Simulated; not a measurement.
# K2Fe2Sb2, HSE06: a self-consistent calculation at fixed positions

Program: an electronic-structure code (development build), plane waves with its own PAW datasets. The cell is a known structure type with other elements put in, at an estimated volume. It was generated, and needn't be a real material.

## Input

Lengths are in Å, energies in eV and positions fractional. Keys for the starting density, mixing and convergence are left out.

```yaml
crystal:
  lattice:
    - [2.063669, 3.574379, 0.0]
    - [-2.063669, 3.574379, 0.0]
    - [0.0, 0.0, 12.468357]
  atoms:
    - { symbol: K, position: [0.3333, 0.3334, 0.7018] }
    - { symbol: K, position: [0.6666, 0.6667, 0.2018] }
    - { symbol: Fe, position: [0.0, 0.0, 0.0] }
    - { symbol: Fe, position: [0.0, 0.0, 0.5] }
    - { symbol: Sb, position: [0.3333, 0.3334, 0.3923] }
    - { symbol: Sb, position: [0.6666, 0.6667, 0.8923] }
kpoints:
  mp_grid: { grid: [3, 3, 1], shift: [0, 0, 0] }
magnetization:
  spin_polarized: false
scf:
  occupations: { method: cold, width: 0.0901 }
hamiltonian:
  pseudopotentials: { kind: paw }
  xc: hse06
basis:
  ecutwfc: 420
```

## Result

The hybrid ran on the mesh above. Its free energy and density were then corrected to a 5×5×2 mesh, by adding the change that a PBE run showed between the two meshes.

- Free energy: -25006.1299 eV per cell, -4167.6883 eV per atom (its zero depends on the PAW datasets)
- Valence electrons: 80
- k-points at the start of the run: 4
- Spin: not polarised

Electrons near each atom are the smooth valence density's integral over a sphere (radii in Å: K 1.40, Fe 1.40, Sb 1.40). The spheres may overlap, only waves up to 11 Å⁻¹ are summed, and the values aren't ionic charges.

| Atom | Electrons |
|---|---|
| K 1 | 7.86 |
| K 2 | 7.86 |
| Fe 3 | 15.20 |
| Fe 4 | 15.20 |
| Sb 5 | 13.16 |
| Sb 6 | 13.16 |

Long-wave Fourier components of the smooth valence density, as its integral over the cell times exp(-iG·r), in electrons:

| h k l | d, Å | Re | Im |
|---|---|---|---|
| 0 0 2 | 6.234 | 22.6 | 17.3 |
| 0 1 0 | 3.574 | 9.02 | 0.01 |
| 1 0 0 | 3.574 | 9.02 | -0.01 |
| 1 1 0 | 3.574 | 9.04 | 0.00 |
| 0 1 1 | 3.436 | -1.39 | 16.4 |
| 0 1 -1 | 3.436 | 1.40 | 16.4 |
| 1 0 1 | 3.436 | -1.40 | 16.4 |
| 1 0 -1 | 3.436 | 1.39 | 16.4 |
| 1 1 1 | 3.436 | 1.39 | -16.4 |
| 1 1 -1 | 3.436 | -1.39 | -16.4 |
| 0 0 4 | 3.117 | 10.6 | 17.7 |
| 0 1 2 | 3.101 | 25.6 | -5.86 |
| 0 1 -2 | 3.101 | 25.6 | 5.86 |
| 1 0 2 | 3.101 | 25.6 | -5.86 |

This state isn't known to be the ground state.
